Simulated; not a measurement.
# CsCdN3O6, r2SCAN: a self-consistent calculation at fixed positions

Program: an electronic-structure code (development build), plane waves with its own PAW datasets. The cell is strained, with displaced atoms. It was generated, and needn't be a real material.

## Input

Lengths are in Å, energies in eV and positions fractional. Keys for the starting density, mixing and convergence are left out.

```yaml
crystal:
  lattice:
    - [5.464682, 0.0594, -0.068979]
    - [0.0594, 5.322674, 0.034055]
    - [-0.068979, 0.034055, 5.31173]
  atoms:
    - { symbol: Cs, position: [0.003382, 0.997117, 0.020158] }
    - { symbol: Cd, position: [0.512807, 0.503267, 0.499839] }
    - { symbol: "N", position: [0.001153, 0.485473, 0.492891] }
    - { symbol: "N", position: [0.488647, 0.005947, 0.507054] }
    - { symbol: "N", position: [0.500562, 0.516441, 0.98382] }
    - { symbol: O, position: [0.996209, 0.25701, 0.500476] }
    - { symbol: O, position: [0.01434, 0.766849, 0.508297] }
    - { symbol: O, position: [0.489128, 0.994434, 0.240798] }
    - { symbol: O, position: [0.504169, 0.009814, 0.757367] }
    - { symbol: O, position: [0.250156, 0.492582, 0.007836] }
    - { symbol: O, position: [0.748404, 0.498216, 0.005716] }
kpoints:
  mp_grid: { grid: [4, 4, 4], shift: [0.5, 0.0, 0.5] }
magnetization:
  spin_polarized: false
scf:
  occupations: { method: fermi_dirac }
  lower_state_search: "off"
hamiltonian:
  pseudopotentials: { kind: paw }
  xc: r2scan
basis:
  ecutwfc: 500
```

## Result

- Free energy: -18496.6148 eV per cell, -1681.5104 eV per atom (its zero depends on the PAW datasets)
- Energy extrapolated to zero smearing: -18496.4222 eV per cell
- Valence electrons: 80
- k-points at the start of the run: 32
- Spin: not polarised

Electrons near each atom are the smooth valence density's integral over a sphere (radii in Å: Cs 1.40, Cd 1.40, N 1.02, O 0.95). The spheres may overlap, only waves up to 11 Å⁻¹ are summed, and the values aren't ionic charges.

| Atom | Electrons |
|---|---|
| Cs 1 | 6.73 |
| Cd 2 | 18.52 |
| N 3 | 5.47 |
| N 4 | 5.25 |
| N 5 | 5.25 |
| O 6 | 5.93 |
| O 7 | 5.47 |
| O 8 | 5.57 |
| O 9 | 5.70 |
| O 10 | 5.63 |
| O 11 | 5.67 |

Long-wave Fourier components of the smooth valence density, as its integral over the cell times exp(-iG·r), in electrons:

| h k l | d, Å | Re | Im |
|---|---|---|---|
| 1 0 0 | 5.462 | -15.4 | 0.32 |
| 0 1 0 | 5.321 | -14.9 | 0.01 |
| 0 0 1 | 5.310 | -14.8 | -0.52 |
| 1 0 -1 | 3.858 | 6.30 | 0.41 |
| 1 1 0 | 3.855 | 7.10 | -2.54 |
| 0 1 1 | 3.784 | 6.57 | 0.14 |
| 1 -1 0 | 3.770 | 6.23 | -1.20 |
| 1 0 1 | 3.759 | 5.14 | -1.78 |
| 0 1 -1 | 3.734 | 6.23 | 0.49 |
| 1 1 -1 | 3.132 | -1.39 | 1.30 |
| 1 -1 -1 | 3.114 | -1.37 | 1.18 |
| 1 1 1 | 3.107 | -3.34 | 1.54 |
| 1 -1 1 | 3.035 | -1.04 | 1.29 |
| 2 0 0 | 2.731 | 31.0 | -1.95 |

This state isn't known to be the ground state.
